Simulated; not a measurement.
# Nb2O10Sb2, a composed functional: a self-consistent calculation at fixed positions

Program: an electronic-structure code (development build), plane waves with its own PAW datasets. The cell is a known structure type with other elements put in, at an estimated volume. It was generated, and needn't be a real material.

## Input

Lengths are in Å, energies in eV and positions fractional. Keys for the starting density, mixing and convergence are left out.

```yaml
crystal:
  lattice:
    - [6.76833844, 0.0, 0.0]
    - [0.0, 6.76833844, 0.0]
    - [0.0, 0.0, 4.35971189]
  atoms:
    - { symbol: Nb, position: [0.25, 0.25, 0.7819] }
    - { symbol: Nb, position: [0.75, 0.75, 0.2181] }
    - { symbol: O, position: [0.25, 0.25, 0.2036] }
    - { symbol: O, position: [0.75, 0.75, 0.7964] }
    - { symbol: Sb, position: [0.25, 0.75, 0.5] }
    - { symbol: Sb, position: [0.75, 0.25, 0.5] }
    - { symbol: O, position: [0.75, 0.4446, 0.2877] }
    - { symbol: O, position: [0.0554, 0.75, 0.2877] }
    - { symbol: O, position: [0.75, 0.0554, 0.2877] }
    - { symbol: O, position: [0.4446, 0.75, 0.2877] }
    - { symbol: O, position: [0.25, 0.5554, 0.7123] }
    - { symbol: O, position: [0.5554, 0.25, 0.7123] }
    - { symbol: O, position: [0.25, 0.9446, 0.7123] }
    - { symbol: O, position: [0.9446, 0.25, 0.7123] }
kpoints:
  mp_grid: { grid: [3, 3, 4], shift: [0.0, 0.0, 0.0] }
magnetization:
  spin_polarized: false
scf:
  occupations: { method: fermi_dirac, width: 0.0113 }
  lower_state_search: "off"
hamiltonian:
  pseudopotentials: { kind: paw }
  xc: { exchange: { pbe: 0.39, b88: 0.61 }, correlation: pbe }
basis:
  ecutwfc: 420
```

## Result

- Free energy: -27783.7857 eV per cell, -1984.5561 eV per atom (its zero depends on the PAW datasets)
- Energy extrapolated to zero smearing: -27783.7857 eV per cell
- Valence electrons: 116
- k-points at the start of the run: 9
- Spin: not polarised

Electrons near each atom are the smooth valence density's integral over a sphere (radii in Å: Nb 1.40, O 0.95, Sb 1.40). The spheres may overlap, only waves up to 11 Å⁻¹ are summed, and the values aren't ionic charges.

| Atom | Electrons |
|---|---|
| Nb 1 | 11.50 |
| Nb 2 | 11.50 |
| O 3 | 5.64 |
| O 4 | 5.64 |
| Sb 5 | 17.49 |
| Sb 6 | 17.49 |
| O 7 | 6.05 |
| O 8 | 6.05 |
| O 9 | 6.05 |
| O 10 | 6.05 |
| O 11 | 6.05 |
| O 12 | 6.05 |
| O 13 | 6.05 |
| O 14 | 6.05 |

Long-wave Fourier components of the smooth valence density, as its integral over the cell times exp(-iG·r), in electrons:

| h k l | d, Å | Re | Im |
|---|---|---|---|
| 1 1 0 | 4.786 | 8.25 | 0.00 |
| 1 -1 0 | 4.786 | -8.25 | 0.00 |
| 0 0 1 | 4.360 | -25.2 | 0.00 |
| 0 1 1 | 3.665 | 18.8 | 0.00 |
| 0 1 -1 | 3.665 | -18.8 | 0.00 |
| 1 0 1 | 3.665 | 18.8 | 0.00 |
| 1 0 -1 | 3.665 | -18.8 | 0.00 |
| 0 2 0 | 3.384 | -47.7 | 0.00 |
| 2 0 0 | 3.384 | -47.7 | 0.00 |
| 1 1 1 | 3.223 | -27.0 | 0.00 |
| 1 1 -1 | 3.223 | -27.0 | 0.00 |
| 1 -1 1 | 3.223 | 27.0 | 0.00 |
| 1 -1 -1 | 3.223 | 27.0 | 0.00 |
| 0 2 1 | 2.673 | 12.1 | 0.00 |

This state isn't known to be the ground state.
